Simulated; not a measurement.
# Ta2I3O2, r2SCAN: a self-consistent calculation at fixed positions

Program: an electronic-structure code (development build), plane waves with its own PAW datasets. The cell is a crystal's, with a point defect. It was generated, and needn't be a real material.

## Input

Lengths are in Å, energies in eV and positions fractional. Keys for the starting density, mixing and convergence are left out.

```yaml
crystal:
  lattice:
    - [0.024178, 4.092178, 0.054759]
    - [7.314146, -1.99819, 0.034542]
    - [1.832882, -0.089716, -7.390002]
  atoms:
    - { symbol: Ta, position: [0.968207, 0.009142, 0.708225] }
    - { symbol: Ta, position: [0.036836, 0.999147, 0.290793] }
    - { symbol: I, position: [0.106318, 0.237102, 0.933454] }
    - { symbol: I, position: [0.159241, 0.316344, 0.411826] }
    - { symbol: I, position: [0.84943, 0.68862, 0.593898] }
    - { symbol: O, position: [0.484334, 0.996113, 0.706339] }
    - { symbol: O, position: [0.514468, 0.002526, 0.295489] }
kpoints:
  mp_grid: { grid: [5, 3, 3], shift: [0.0, 0.5, 0.0] }
magnetization:
  spin_polarized: false
scf:
  occupations: { method: fermi_dirac }
  lower_state_search: "off"
hamiltonian:
  pseudopotentials: { kind: paw }
  xc: r2scan
basis:
  ecutwfc: 500
```

## Result

- Free energy: -43612.4117 eV per cell, -6230.3445 eV per atom (its zero depends on the PAW datasets)
- Energy extrapolated to zero smearing: -43612.3551 eV per cell
- Valence electrons: 89
- k-points at the start of the run: 23
- Spin: not polarised

Electrons near each atom are the smooth valence density's integral over a sphere (radii in Å: Ta 1.40, I 1.40, O 0.95). The spheres may overlap, only waves up to 11 Å⁻¹ are summed, and the values aren't ionic charges.

| Atom | Electrons |
|---|---|
| Ta 1 | 11.21 |
| Ta 2 | 11.15 |
| I 3 | 15.19 |
| I 4 | 15.16 |
| I 5 | 15.17 |
| O 6 | 5.69 |
| O 7 | 5.69 |

Long-wave Fourier components of the smooth valence density, as its integral over the cell times exp(-iG·r), in electrons:

| h k l | d, Å | Re | Im |
|---|---|---|---|
| 0 0 1 | 7.403 | -20.8 | 6.76 |
| 0 1 0 | 7.125 | 23.2 | -15.6 |
| 0 1 1 | 5.860 | -6.14 | -12.5 |
| 0 1 -1 | 4.624 | 9.49 | -12.5 |
| 1 0 0 | 3.951 | 29.5 | -8.31 |
| 1 -1 0 | 3.913 | 27.4 | 8.99 |
| 0 0 2 | 3.702 | -4.30 | 8.44 |
| 0 1 2 | 3.651 | 3.20 | -7.54 |
| 1 -1 -1 | 3.595 | -8.68 | 4.43 |
| 0 2 0 | 3.562 | -2.35 | -2.28 |
| 0 2 1 | 3.549 | 6.65 | -7.35 |
| 1 0 1 | 3.543 | -13.5 | -1.80 |
| 1 0 -1 | 3.432 | 5.67 | -9.95 |
| 1 -1 1 | 3.338 | -0.35 | 10.3 |

This state isn't known to be the ground state.
